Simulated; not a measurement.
# C3Al12, PBE: a self-consistent calculation at fixed positions

Program: an electronic-structure code (development build), plane waves with its own PAW datasets. The cell is a known structure type with other elements put in, then strained and with its atoms displaced. It was generated, and needn't be a real material.

## Input

Lengths are in Å, energies in eV and positions fractional. Keys for the starting density, mixing and convergence are left out.

```yaml
crystal:
  lattice:
    - [5.079446, 0.108507, 0.150778]
    - [2.356546, -8.272676, 0.328332]
    - [0.757944, 0.165389, -4.872308]
  atoms:
    - { symbol: C, position: [0.273049, 0.239091, 0.172685] }
    - { symbol: C, position: [0.458844, 0.77695, 0.164584] }
    - { symbol: Al, position: [0.256073, 0.986916, 0.022602] }
    - { symbol: C, position: [0.760882, 0.038261, 0.863606] }
    - { symbol: Al, position: [0.614619, 0.980063, 0.359914] }
    - { symbol: Al, position: [0.799384, 0.213377, 0.135784] }
    - { symbol: Al, position: [0.076203, 0.747881, 0.089045] }
    - { symbol: Al, position: [0.495216, 0.278693, 0.677491] }
    - { symbol: Al, position: [0.750618, 0.746389, 0.653004] }
    - { symbol: Al, position: [0.012183, 0.144737, 0.498585] }
    - { symbol: Al, position: [0.202546, 0.837801, 0.55375] }
    - { symbol: Al, position: [0.783644, 0.45079, 0.425018] }
    - { symbol: Al, position: [0.318098, 0.512495, 0.46373] }
    - { symbol: Al, position: [0.873896, 0.493214, 0.930219] }
    - { symbol: Al, position: [0.453019, 0.514444, 0.91243] }
kpoints:
  mp_grid: { grid: [4, 2, 4], shift: [0.5, 0.5, 0.5] }
magnetization:
  spin_polarized: false
scf:
  occupations: { method: fermi_dirac }
  lower_state_search: "off"
hamiltonian:
  pseudopotentials: { kind: paw }
  xc: pbe
basis:
  ecutwfc: 420
```

## Result

- Free energy: -7187.9128 eV per cell, -479.1942 eV per atom (its zero depends on the PAW datasets)
- Energy extrapolated to zero smearing: -7187.8132 eV per cell
- Valence electrons: 48
- k-points at the start of the run: 16
- Spin: not polarised

Electrons near each atom are the smooth valence density's integral over a sphere (radii in Å: C 1.06, Al 1.40). The spheres may overlap, only waves up to 11 Å⁻¹ are summed, and the values aren't ionic charges.

| Atom | Electrons |
|---|---|
| C 1 | 3.38 |
| C 2 | 3.64 |
| Al 3 | 2.46 |
| C 4 | 3.47 |
| Al 5 | 2.20 |
| Al 6 | 2.65 |
| Al 7 | 2.43 |
| Al 8 | 2.42 |
| Al 9 | 2.16 |
| Al 10 | 2.48 |
| Al 11 | 2.41 |
| Al 12 | 2.60 |
| Al 13 | 2.48 |
| Al 14 | 2.45 |
| Al 15 | 2.74 |

Long-wave Fourier components of the smooth valence density, as its integral over the cell times exp(-iG·r), in electrons:

| h k l | d, Å | Re | Im |
|---|---|---|---|
| 0 1 0 | 8.309 | 2.49 | -0.59 |
| 0 0 1 | 4.886 | 3.33 | -3.09 |
| 1 0 0 | 4.870 | -3.09 | 0.22 |
| 1 1 0 | 4.778 | 1.77 | -0.56 |
| 0 1 -1 | 4.331 | 1.93 | 0.39 |
| 0 2 0 | 4.155 | -1.55 | -0.10 |
| 0 1 1 | 4.102 | 1.51 | -0.15 |
| 1 -1 0 | 3.793 | 0.22 | 2.83 |
| 1 0 1 | 3.712 | -5.62 | 1.43 |
| 1 2 0 | 3.666 | 2.84 | 3.02 |
| 1 1 1 | 3.597 | -4.79 | 2.22 |
| 0 2 -1 | 3.267 | -1.41 | -6.45 |
| 1 1 -1 | 3.260 | 3.63 | -2.10 |
| 1 0 -1 | 3.235 | 3.41 | -1.79 |

This state isn't known to be the ground state.
